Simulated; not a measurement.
# CaAl2Sb2, r2SCAN: a self-consistent calculation at fixed positions

Program: an electronic-structure code (development build), plane waves with its own PAW datasets. The cell is a known structure type with other elements put in, then strained and with its atoms displaced. It was generated, and needn't be a real material.

## Input

Lengths are in Å, energies in eV and positions fractional. Keys for the starting density, mixing and convergence are left out.

```yaml
crystal:
  lattice:
    - [4.326835, 0.014368, 0.01685]
    - [-2.150975, 3.74326, -0.036759]
    - [0.028958, -0.056229, 7.45971]
  atoms:
    - { symbol: Ca, position: [0.00851, 0.015804, 0.993875] }
    - { symbol: Al, position: [0.305781, 0.620647, 0.61347] }
    - { symbol: Al, position: [0.664539, 0.352715, 0.384887] }
    - { symbol: Sb, position: [0.323856, 0.676525, 0.26718] }
    - { symbol: Sb, position: [0.627357, 0.312554, 0.758294] }
kpoints:
  mp_grid: { grid: [5, 5, 3], shift: [0.0, 0.5, 0.5] }
magnetization:
  spin_polarized: false
scf:
  occupations: { method: fermi_dirac }
  lower_state_search: "off"
hamiltonian:
  pseudopotentials: { kind: paw }
  xc: r2scan
basis:
  ecutwfc: 500
```

## Result

- Free energy: -15901.3455 eV per cell, -3180.2691 eV per atom (its zero depends on the PAW datasets)
- Energy extrapolated to zero smearing: -15901.2892 eV per cell
- Valence electrons: 46
- k-points at the start of the run: 38
- Spin: not polarised

Electrons near each atom are the smooth valence density's integral over a sphere (radii in Å: Ca 1.40, Al 1.40, Sb 1.40). The spheres may overlap, only waves up to 11 Å⁻¹ are summed, and the values aren't ionic charges.

| Atom | Electrons |
|---|---|
| Ca 1 | 8.48 |
| Al 2 | 2.13 |
| Al 3 | 2.15 |
| Sb 4 | 13.39 |
| Sb 5 | 13.36 |

Long-wave Fourier components of the smooth valence density, as its integral over the cell times exp(-iG·r), in electrons:

| h k l | d, Å | Re | Im |
|---|---|---|---|
| 0 0 1 | 7.459 | 4.57 | 0.39 |
| 1 0 0 | 3.759 | -6.33 | -2.29 |
| 0 1 0 | 3.750 | -3.48 | -1.09 |
| 1 -1 0 | 3.737 | -4.65 | -0.99 |
| 0 0 2 | 3.729 | -13.8 | 3.87 |
| 0 1 -1 | 3.371 | -9.89 | -2.75 |
| 1 -1 1 | 3.360 | 22.7 | 1.18 |
| 1 0 -1 | 3.358 | 21.4 | 3.14 |
| 1 0 1 | 3.356 | -8.10 | -1.10 |
| 0 1 1 | 3.330 | 23.8 | -1.19 |
| 1 -1 -1 | 3.322 | -8.82 | -3.22 |
| 0 1 -2 | 2.665 | 11.8 | 0.51 |
| 1 -1 2 | 2.659 | 12.6 | 0.30 |
| 1 0 -2 | 2.648 | 13.3 | 2.02 |

This state isn't known to be the ground state.
